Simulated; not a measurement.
# Ba2CuWO6, PBE +U: a self-consistent calculation at fixed positions

Program: an electronic-structure code (development build), plane waves with its own PAW datasets. The cell is strained, with displaced atoms. It was generated, and needn't be a real material.

## Input

Lengths are in Å, energies in eV and positions fractional. Keys for the starting density, mixing and convergence are left out.

```yaml
crystal:
  lattice:
    - [-0.023645, 5.885251, 0.000332]
    - [5.68526, -0.023645, -0.074456]
    - [2.88859, 2.930545, -4.289754]
  symmetry: { detect: false, time_reversal: true }
  atoms:
    - { symbol: Ba, position: [0.753039, 0.254668, 0.502802] }
    - { symbol: Ba, position: [0.258791, 0.743641, 0.497679] }
    - { symbol: Cu, position: [0.002344, 0.99586, 0.007638], spin: 1.0 }
    - { symbol: W, position: [0.512129, 0.504787, 0.98442], spin: 1.0 }
    - { symbol: O, position: [0.23153, 0.269328, 0.99995] }
    - { symbol: O, position: [0.273811, 0.760213, 0.999314] }
    - { symbol: O, position: [0.760741, 0.715147, 0.005644] }
    - { symbol: O, position: [0.709061, 0.238914, 0.01028] }
    - { symbol: O, position: [0.299067, 0.295868, 0.428101] }
    - { symbol: O, position: [0.714841, 0.728948, 0.568846] }
kpoints:
  mp_grid: { grid: [4, 4, 4], shift: [0.5, 0.5, 0.5] }
magnetization:
  spin_polarized: true
scf:
  occupations: { method: fermi_dirac }
  lower_state_search: "off"
hamiltonian:
  pseudopotentials: { kind: paw }
  xc: pbe
  hubbard:
    projectors: all-electron-ortho-atomic
    sites:
      - { l: d, u_eff: 5.01, site: 2 }
      - { l: d, u_eff: 1.56, site: 3 }
      - { l: p, u_eff: 0.0, site: 4 }
      - { l: p, u_eff: 0.0, site: 5 }
      - { l: p, u_eff: 0.0, site: 6 }
      - { l: p, u_eff: 0.0, site: 7 }
      - { l: p, u_eff: 0.0, site: 8 }
      - { l: p, u_eff: 0.0, site: 9 }
    v: [{ species: [Cu, O], l: [d, p], v: 0.92, r_cut: 2.422 }]
basis:
  ecutwfc: 420
```

## Result

- Free energy: -32318.0582 eV per cell, -3231.8058 eV per atom (its zero depends on the PAW datasets)
- Energy extrapolated to zero smearing: -32318.0559 eV per cell
- Valence electrons: 89
- k-points at the start of the run: 32
- Spin: collinear
- Total spin moment of the cell: about 1.0 μB

Electrons near each atom are the smooth valence density's integral over a sphere (radii in Å: Ba 1.40, Cu 1.40, W 1.40, O 0.95). The spheres may overlap, only waves up to 11 Å⁻¹ are summed, and the values aren't ionic charges. The spin moments are the program's own, from other spheres that don't overlap.

| Atom | Electrons | Spin moment, μB |
|---|---|---|
| Ba 1 | 7.37 | 0.00 |
| Ba 2 | 7.37 | 0.00 |
| Cu 3 | 18.35 | 0.63 |
| W 4 | 13.55 | 0.01 |
| O 5 | 5.66 | 0.09 |
| O 6 | 5.66 | 0.10 |
| O 7 | 5.68 | 0.07 |
| O 8 | 5.71 | 0.05 |
| O 9 | 5.72 | 0.01 |
| O 10 | 5.82 | 0.00 |

Long-wave Fourier components of the smooth valence density, as its integral over the cell times exp(-iG·r), in electrons:

| h k l | d, Å | Re | Im |
|---|---|---|---|
| 1 0 1 | 4.839 | 3.88 | -1.21 |
| 1 0 0 | 4.839 | 2.19 | 0.47 |
| 0 1 1 | 4.785 | 3.33 | -0.86 |
| 0 1 0 | 4.668 | 2.74 | 0.78 |
| 0 0 1 | 4.252 | 26.2 | -0.44 |
| 1 -1 0 | 4.105 | 24.9 | -1.06 |
| 1 1 1 | 4.072 | 24.8 | -1.80 |
| 1 -1 -1 | 2.982 | 20.1 | -2.17 |
| 1 1 2 | 2.969 | 19.6 | -0.36 |
| 2 0 1 | 2.943 | 19.7 | -3.63 |
| 1 -1 1 | 2.925 | 19.1 | -2.12 |
| 1 1 0 | 2.913 | 19.4 | 0.02 |
| 0 2 1 | 2.842 | 18.7 | -1.36 |
| 0 1 2 | 2.564 | 11.2 | -2.25 |

This state isn't known to be the ground state.
